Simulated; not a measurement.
# Mg2Ti2O6, PBE: a self-consistent calculation at fixed positions

Program: an electronic-structure code (development build), plane waves with its own PAW datasets. The cell is strained, with displaced atoms. It was generated, and needn't be a real material.

## Input

Lengths are in Å, energies in eV and positions fractional. Keys for the starting density, mixing and convergence are left out.

```yaml
crystal:
  lattice:
    - [2.541322, 4.337805, -0.047442]
    - [-2.53241, 4.33266, -0.040211]
    - [-2.542008, 1.396121, 4.553657]
  atoms:
    - { symbol: Mg, position: [0.34257, 0.283149, 0.062209] }
    - { symbol: Mg, position: [0.662632, 0.708364, 0.937303] }
    - { symbol: Ti, position: [0.126144, 0.72857, 0.444515] }
    - { symbol: Ti, position: [0.855757, 0.290848, 0.559578] }
    - { symbol: O, position: [0.582345, 0.182984, 0.766584] }
    - { symbol: O, position: [0.207164, 0.830456, 0.759272] }
    - { symbol: O, position: [0.961897, 0.49191, 0.723933] }
    - { symbol: O, position: [0.456755, 0.774247, 0.282206] }
    - { symbol: O, position: [0.757247, 0.154218, 0.279379] }
    - { symbol: O, position: [0.053057, 0.504691, 0.259603] }
kpoints:
  mp_grid: { grid: [4, 5, 4], shift: [0.5, 0.5, 0.0] }
magnetization:
  spin_polarized: false
scf:
  occupations: { method: fermi_dirac }
  lower_state_search: "off"
hamiltonian:
  pseudopotentials: { kind: paw }
  xc: pbe
basis:
  ecutwfc: 420
```

## Result

- Free energy: -12265.4049 eV per cell, -1226.5405 eV per atom (its zero depends on the PAW datasets)
- Energy extrapolated to zero smearing: -12265.4049 eV per cell
- Valence electrons: 80
- k-points at the start of the run: 40
- Spin: not polarised

Electrons near each atom are the smooth valence density's integral over a sphere (radii in Å: Mg 1.40, Ti 1.40, O 0.95). The spheres may overlap, only waves up to 11 Å⁻¹ are summed, and the values aren't ionic charges.

| Atom | Electrons |
|---|---|
| Mg 1 | 9.86 |
| Mg 2 | 9.65 |
| Ti 3 | 12.16 |
| Ti 4 | 12.34 |
| O 5 | 5.77 |
| O 6 | 5.80 |
| O 7 | 5.84 |
| O 8 | 5.78 |
| O 9 | 5.82 |
| O 10 | 5.78 |

Long-wave Fourier components of the smooth valence density, as the integral over the cell of the density times exp(-iG·r), in electrons:

| h k l | d, Å | Re | Im |
|---|---|---|---|
| 0 0 1 | 4.564 | -4.35 | 0.35 |
| 1 0 0 | 4.159 | 5.06 | 1.68 |
| 0 1 1 | 4.158 | 2.23 | -0.30 |
| 1 1 0 | 4.157 | 0.23 | 1.83 |
| 1 0 -1 | 3.713 | -12.1 | -2.73 |
| 0 1 0 | 3.700 | -8.71 | 0.61 |
| 1 1 1 | 3.629 | -12.8 | 1.70 |
| 1 1 -1 | 2.713 | -20.8 | 0.30 |
| 0 1 2 | 2.686 | -20.3 | 2.72 |
| 1 0 1 | 2.681 | -20.4 | 0.34 |
| 1 -1 -1 | 2.537 | 13.5 | 0.88 |
| 2 1 0 | 2.513 | 13.0 | 1.03 |
| 1 2 1 | 2.509 | 14.8 | -0.99 |
| 1 0 -2 | 2.336 | 1.63 | 2.17 |

This state isn't known to be the ground state.
